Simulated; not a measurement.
# RhMn3H, r2SCAN with spin-orbit coupling: a self-consistent calculation at fixed positions

Program: an electronic-structure code (development build), plane waves with its own PAW datasets. The cell is a known structure type with other elements put in, at an estimated volume. It was generated, and needn't be a real material.

## Input

Lengths are in Å, energies in eV and positions fractional. Keys for the starting density, mixing and convergence are left out.

```yaml
crystal:
  lattice:
    - [3.945596, 0.0, 0.0]
    - [0.0, 3.945596, 0.0]
    - [0.0, 0.0, 3.945596]
  atoms:
    - { symbol: Rh, position: [0.0, 0.0, 0.0] }
    - { symbol: Mn, position: [0.0, 0.5, 0.5] }
    - { symbol: Mn, position: [0.5, 0.0, 0.5] }
    - { symbol: Mn, position: [0.5, 0.5, 0.0] }
    - { symbol: H, position: [0.5, 0.5, 0.5] }
kpoints:
  mp_grid: { grid: [5, 5, 5], shift: [0.0, 0.0, 0.0] }
magnetization:
  noncollinear: true
  spin_orbit: true
scf:
  occupations: { method: fermi_dirac }
hamiltonian:
  pseudopotentials: { kind: paw_fr }
  xc: r2scan
basis:
  ecutwfc: 500
```

## Result

- Free energy: -18129.0355 eV per cell, -3625.8071 eV per atom (its zero depends on the PAW datasets)
- Energy extrapolated to zero smearing: -18128.8941 eV per cell
- Valence electrons: 63
- k-points at the start of the run: 10
- Spin: spinor wavefunctions, with every site's spin moment under 0.01 μB

Electrons near each atom are the smooth valence density's integral over a sphere (radii in Å: Rh 1.40, Mn 1.40, H 0.66). The spheres may overlap, only waves up to 11 Å⁻¹ are summed, and the values aren't ionic charges.

| Atom | Electrons |
|---|---|
| Rh 1 | 16.12 |
| Mn 2 | 14.38 |
| Mn 3 | 14.38 |
| Mn 4 | 14.38 |
| H 5 | 0.67 |

Long-wave Fourier components of the smooth valence density, as its integral over the cell times exp(-iG·r), in electrons:

| h k l | d, Å | Re | Im |
|---|---|---|---|
| 0 0 1 | 3.946 | 0.20 | 0.00 |
| 0 1 0 | 3.946 | 0.20 | 0.00 |
| 1 0 0 | 3.946 | 0.20 | 0.00 |
| 0 1 1 | 2.790 | 0.68 | 0.00 |
| 0 1 -1 | 2.790 | 0.68 | 0.00 |
| 1 0 1 | 2.790 | 0.68 | 0.00 |
| 1 0 -1 | 2.790 | 0.68 | 0.00 |
| 1 1 0 | 2.790 | 0.68 | 0.00 |
| 1 -1 0 | 2.790 | 0.68 | 0.00 |
| 1 1 1 | 2.278 | 32.7 | 0.00 |
| 1 1 -1 | 2.278 | 32.7 | 0.00 |
| 1 -1 1 | 2.278 | 32.7 | 0.00 |
| 1 -1 -1 | 2.278 | 32.7 | 0.00 |
| 0 0 2 | 1.973 | 28.9 | 0.00 |

This state isn't known to be the ground state.
